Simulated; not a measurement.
# Sr2MoCoO6, r2SCAN: a self-consistent calculation at fixed positions

Program: an electronic-structure code (development build), plane waves with its own PAW datasets. The cell is a known structure type with other elements put in, then strained and with its atoms displaced. It was generated, and needn't be a real material.

## Input

Lengths are in Å, energies in eV and positions fractional. Keys for the starting density, mixing and convergence are left out.

```yaml
crystal:
  lattice:
    - [-0.000871, 5.476024, 0.004076]
    - [5.473089, -0.001235, -0.003333]
    - [2.736596, 2.733865, -3.895103]
  atoms:
    - { symbol: Sr, position: [0.243123, 0.750067, 0.492418] }
    - { symbol: Sr, position: [0.763897, 0.257504, 0.472233] }
    - { symbol: Mo, position: [0.989197, 0.998336, 0.992332] }
    - { symbol: Co, position: [0.506429, 0.521643, 0.990297] }
    - { symbol: O, position: [0.241159, 0.239662, 0.497872] }
    - { symbol: O, position: [0.743765, 0.759136, 0.504576] }
    - { symbol: O, position: [0.209854, 0.273125, 0.990984] }
    - { symbol: O, position: [0.789678, 0.736044, 0.997839] }
    - { symbol: O, position: [0.295051, 0.773719, 0.9857] }
    - { symbol: O, position: [0.735201, 0.207168, 0.024474] }
kpoints:
  mp_grid: { grid: [4, 4, 5], shift: [0.0, 0.0, 0.0] }
magnetization:
  spin_polarized: false
scf:
  occupations: { method: fermi_dirac }
  lower_state_search: "off"
hamiltonian:
  pseudopotentials: { kind: paw }
  xc: r2scan
basis:
  ecutwfc: 500
```

## Result

- Free energy: -20628.8694 eV per cell, -2062.8869 eV per atom (its zero depends on the PAW datasets)
- Energy extrapolated to zero smearing: -20628.7944 eV per cell
- Valence electrons: 87
- k-points at the start of the run: 42
- Spin: not polarised

Electrons near each atom are the smooth valence density's integral over a sphere (radii in Å: Sr 1.40, Mo 1.40, Co 1.39, O 0.95). The spheres may overlap, only waves up to 11 Å⁻¹ are summed, and the values aren't ionic charges.

| Atom | Electrons |
|---|---|
| Sr 1 | 8.06 |
| Sr 2 | 8.07 |
| Mo 3 | 14.06 |
| Co 4 | 17.48 |
| O 5 | 5.77 |
| O 6 | 5.77 |
| O 7 | 5.77 |
| O 8 | 5.87 |
| O 9 | 5.78 |
| O 10 | 5.83 |

Long-wave Fourier components of the smooth valence density, as the integral over the cell of the density times exp(-iG·r), in electrons:

| h k l | d, Å | Re | Im |
|---|---|---|---|
| 1 0 0 | 4.484 | -2.73 | 1.36 |
| 0 1 1 | 4.480 | -5.82 | 1.62 |
| 0 1 0 | 4.477 | -2.88 | 2.24 |
| 1 0 1 | 4.477 | -2.56 | 0.92 |
| 0 0 1 | 3.896 | 21.4 | 0.07 |
| 1 -1 0 | 3.872 | 20.7 | 4.18 |
| 1 1 1 | 3.870 | 20.9 | -1.52 |
| 1 -1 -1 | 2.748 | 18.0 | 0.17 |
| 1 1 0 | 2.747 | 17.7 | -2.43 |
| 1 1 2 | 2.745 | 18.3 | 0.50 |
| 1 -1 1 | 2.744 | 17.8 | 5.34 |
| 2 0 1 | 2.738 | 19.9 | 3.86 |
| 0 2 1 | 2.736 | 18.6 | -2.03 |
| 1 0 -1 | 2.348 | -6.49 | 1.42 |

This state isn't known to be the ground state. Spin polarisation was switched off, and a magnetic state may lie much lower.
